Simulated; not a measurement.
# Fe4O2F2Cl2, PBEsol: a self-consistent calculation at fixed positions

Program: an electronic-structure code (development build), plane waves with its own PAW datasets. The cell is a known structure type with other elements put in, at an estimated volume. It was generated, and needn't be a real material.

## Input

Lengths are in Å, energies in eV and positions fractional. Keys for the starting density, mixing and convergence are left out.

```yaml
crystal:
  lattice:
    - [-4.87962618, 0.0, 0.0]
    - [0.0, -4.87962618, 0.0]
    - [0.0, 2.43981309, 5.34874082]
  atoms:
    - { symbol: Fe, position: [0.7806, 0.89638, 0.29276] }
    - { symbol: Fe, position: [0.2194, 0.39638, 0.29276] }
    - { symbol: Fe, position: [0.7806, 0.60362, 0.70724] }
    - { symbol: Fe, position: [0.2194, 0.10362, 0.70724] }
    - { symbol: O, position: [0.0, 0.25, 0.5] }
    - { symbol: O, position: [0.0, 0.75, 0.5] }
    - { symbol: F, position: [0.5, 0.25, 0.5] }
    - { symbol: F, position: [0.5, 0.75, 0.5] }
    - { symbol: Cl, position: [0.7803, 0.25, 0.0] }
    - { symbol: Cl, position: [0.2197, 0.75, 0.0] }
kpoints:
  mp_grid: { grid: [4, 4, 4], shift: [0.5, 0.0, 0.0] }
magnetization:
  spin_polarized: false
scf:
  occupations: { method: methfessel_paxton, width: 0.0405 }
  lower_state_search: "off"
hamiltonian:
  pseudopotentials: { kind: paw }
  xc: pbesol
basis:
  ecutwfc: 420
```

## Result

- Free energy: -22631.1441 eV per cell, -2263.1144 eV per atom (its zero depends on the PAW datasets)
- Energy extrapolated to zero smearing: -22631.1431 eV per cell
- Valence electrons: 104
- k-points at the start of the run: 14
- Spin: not polarised

Electrons near each atom are the smooth valence density's integral over a sphere (radii in Å: Fe 1.40, O 0.95, F 0.96, Cl 1.28). The spheres may overlap, only waves up to 11 Å⁻¹ are summed, and the values aren't ionic charges.

| Atom | Electrons |
|---|---|
| Fe 1 | 15.61 |
| Fe 2 | 15.61 |
| Fe 3 | 15.61 |
| Fe 4 | 15.61 |
| O 5 | 5.63 |
| O 6 | 5.63 |
| F 7 | 6.68 |
| F 8 | 6.68 |
| Cl 9 | 6.15 |
| Cl 10 | 6.15 |

Long-wave Fourier components of the smooth valence density, as its integral over the cell times exp(-iG·r), in electrons:

| h k l | d, Å | Re | Im |
|---|---|---|---|
| 0 0 1 | 5.349 | -27.6 | 0.00 |
| 1 0 0 | 4.880 | 10.7 | 0.00 |
| 1 0 1 | 3.605 | 1.08 | 0.00 |
| 1 0 -1 | 3.605 | 1.08 | 0.00 |
| 1 1 0 | 3.284 | -20.7 | 0.00 |
| 1 1 -1 | 3.284 | -20.7 | 0.00 |
| 1 -1 0 | 3.284 | 20.7 | 0.00 |
| 1 -1 1 | 3.284 | 20.7 | 0.00 |
| 0 0 2 | 2.674 | -12.4 | 0.00 |
| 1 1 1 | 2.480 | 41.6 | 0.00 |
| 1 1 -2 | 2.480 | 41.6 | 0.00 |
| 1 -1 2 | 2.480 | -41.6 | 0.00 |
| 1 -1 -1 | 2.480 | -41.6 | 0.00 |
| 0 2 -1 | 2.440 | -27.9 | 0.00 |

This state isn't known to be the ground state.
